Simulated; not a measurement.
# Ge2YbRh2, PBEsol: a self-consistent calculation at fixed positions

Program: an electronic-structure code (development build), plane waves with its own PAW datasets. The cell matches entry 1538027 of the Crystallography Open Database, at 0.979 times its volume per atom.

## Input

Lengths are in Å, energies in eV and positions fractional. Keys for the starting density, mixing and convergence are left out.

```yaml
crystal:
  lattice:
    - [0.0, 4.033219, 0.0]
    - [4.033219, 0.0, 0.0]
    - [2.01661, 2.01661, -4.996843]
  atoms:
    - { symbol: Ge, position: [0.375, 0.375, 0.25] }
    - { symbol: Ge, position: [0.625, 0.625, 0.75] }
    - { symbol: Yb, position: [0.0, 0.0, 0.0] }
    - { symbol: Rh, position: [0.75, 0.25, 0.5] }
    - { symbol: Rh, position: [0.25, 0.75, 0.5] }
kpoints:
  mp_grid: { grid: [5, 5, 4], shift: [0.5, 0.5, 0.5] }
magnetization:
  spin_polarized: false
scf:
  occupations: { method: gaussian, width: 0.0154 }
  lower_state_search: "off"
hamiltonian:
  pseudopotentials: { kind: paw }
  xc: pbesol
basis:
  ecutwfc: 420
```

## Result

- Free energy: -34865.1444 eV per cell, -6973.0289 eV per atom (its zero depends on the PAW datasets)
- Energy extrapolated to zero smearing: -34865.1444 eV per cell
- Valence electrons: 86
- k-points at the start of the run: 30
- Spin: not polarised

Electrons near each atom are the smooth valence density's integral over a sphere (radii in Å: Ge 1.40, Yb 1.40, Rh 1.40). The spheres may overlap, only waves up to 11 Å⁻¹ are summed, and the values aren't ionic charges.

| Atom | Electrons |
|---|---|
| Ge 1 | 13.64 |
| Ge 2 | 13.64 |
| Yb 3 | 22.09 |
| Rh 4 | 16.66 |
| Rh 5 | 16.66 |

Long-wave Fourier components of the smooth valence density, as its integral over the cell times exp(-iG·r), in electrons:

| h k l | d, Å | Re | Im |
|---|---|---|---|
| 0 0 1 | 4.997 | -8.07 | 0.00 |
| 0 1 1 | 3.740 | 3.14 | 0.00 |
| 1 0 1 | 3.740 | 3.14 | 0.00 |
| 0 1 0 | 3.740 | 3.14 | 0.00 |
| 1 0 0 | 3.740 | 3.14 | 0.00 |
| 1 1 1 | 2.852 | 14.2 | 0.00 |
| 1 -1 0 | 2.852 | 14.2 | 0.00 |
| 0 1 2 | 2.568 | 27.2 | 0.00 |
| 1 0 2 | 2.568 | 27.2 | 0.00 |
| 0 1 -1 | 2.568 | 27.2 | 0.00 |
| 1 0 -1 | 2.568 | 27.2 | 0.00 |
| 0 0 2 | 2.498 | 14.9 | 0.00 |
| 1 1 2 | 2.477 | 32.1 | 0.00 |
| 1 -1 1 | 2.477 | 32.1 | 0.00 |

This state isn't known to be the ground state.
